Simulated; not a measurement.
# Ce2S2, HSE06: a self-consistent calculation at fixed positions

Program: an electronic-structure code (development build), plane waves with its own PAW datasets. The cell is strained, with displaced atoms. It was generated, and needn't be a real material.

## Input

Lengths are in Å, energies in eV and positions fractional. Keys for the starting density, mixing and convergence are left out.

```yaml
crystal:
  lattice:
    - [-2.874893, -0.02476, 2.903254]
    - [2.861115, -0.03885, 2.889476]
    - [-0.014091, 5.606112, -0.06361]
  atoms:
    - { symbol: Ce, position: [0.048433, 0.955989, 0.985087] }
    - { symbol: Ce, position: [0.507039, 0.420741, 0.477543] }
    - { symbol: S, position: [0.030804, 0.976593, 0.514765] }
    - { symbol: S, position: [0.489184, 0.532331, 0.012793] }
kpoints:
  mp_grid: { grid: [3, 3, 2], shift: [0, 0, 0] }
magnetization:
  spin_polarized: false
scf:
  occupations: { method: fermi_dirac }
hamiltonian:
  pseudopotentials: { kind: paw }
  xc: hse06
basis:
  ecutwfc: 420
```

## Result

The hybrid ran on the mesh above. Its free energy and density were then corrected to a 5×5×3 mesh, by adding the change that a PBE run showed between the two meshes.

- Free energy: -14969.2283 eV per cell, -3742.3071 eV per atom (its zero depends on the PAW datasets)
- Valence electrons: 36
- k-points at the start of the run: 10
- Spin: not polarised

Electrons near each atom are the smooth valence density's integral over a sphere (radii in Å: Ce 1.40, S 1.32). The spheres may overlap, only waves up to 11 Å⁻¹ are summed, and the values aren't ionic charges.

| Atom | Electrons |
|---|---|
| Ce 1 | 9.41 |
| Ce 2 | 9.35 |
| S 3 | 5.54 |
| S 4 | 5.58 |

Long-wave Fourier components of the smooth valence density, as its integral over the cell times exp(-iG·r), in electrons:

| h k l | d, Å | Re | Im |
|---|---|---|---|
| 0 0 1 | 5.605 | 0.07 | -0.36 |
| 1 0 0 | 4.085 | -0.40 | -2.84 |
| 0 1 0 | 4.066 | 0.63 | -0.03 |
| 0 1 -1 | 3.321 | 4.06 | 2.50 |
| 1 0 -1 | 3.321 | 3.91 | -3.24 |
| 1 0 1 | 3.283 | 4.26 | 0.34 |
| 0 1 1 | 3.261 | 3.02 | 5.73 |
| 1 1 0 | 2.896 | 13.0 | 1.30 |
| 1 -1 0 | 2.868 | 11.6 | -4.58 |
| 0 0 2 | 2.803 | 12.2 | 1.03 |
| 1 1 -1 | 2.596 | 0.15 | -1.65 |
| 1 -1 1 | 2.558 | -0.04 | 0.92 |
| 1 1 1 | 2.550 | 0.53 | -1.75 |
| 1 -1 -1 | 2.548 | -0.11 | 1.15 |

A later search on this cell and these settings reached a lower state, so the state above isn't the ground state.
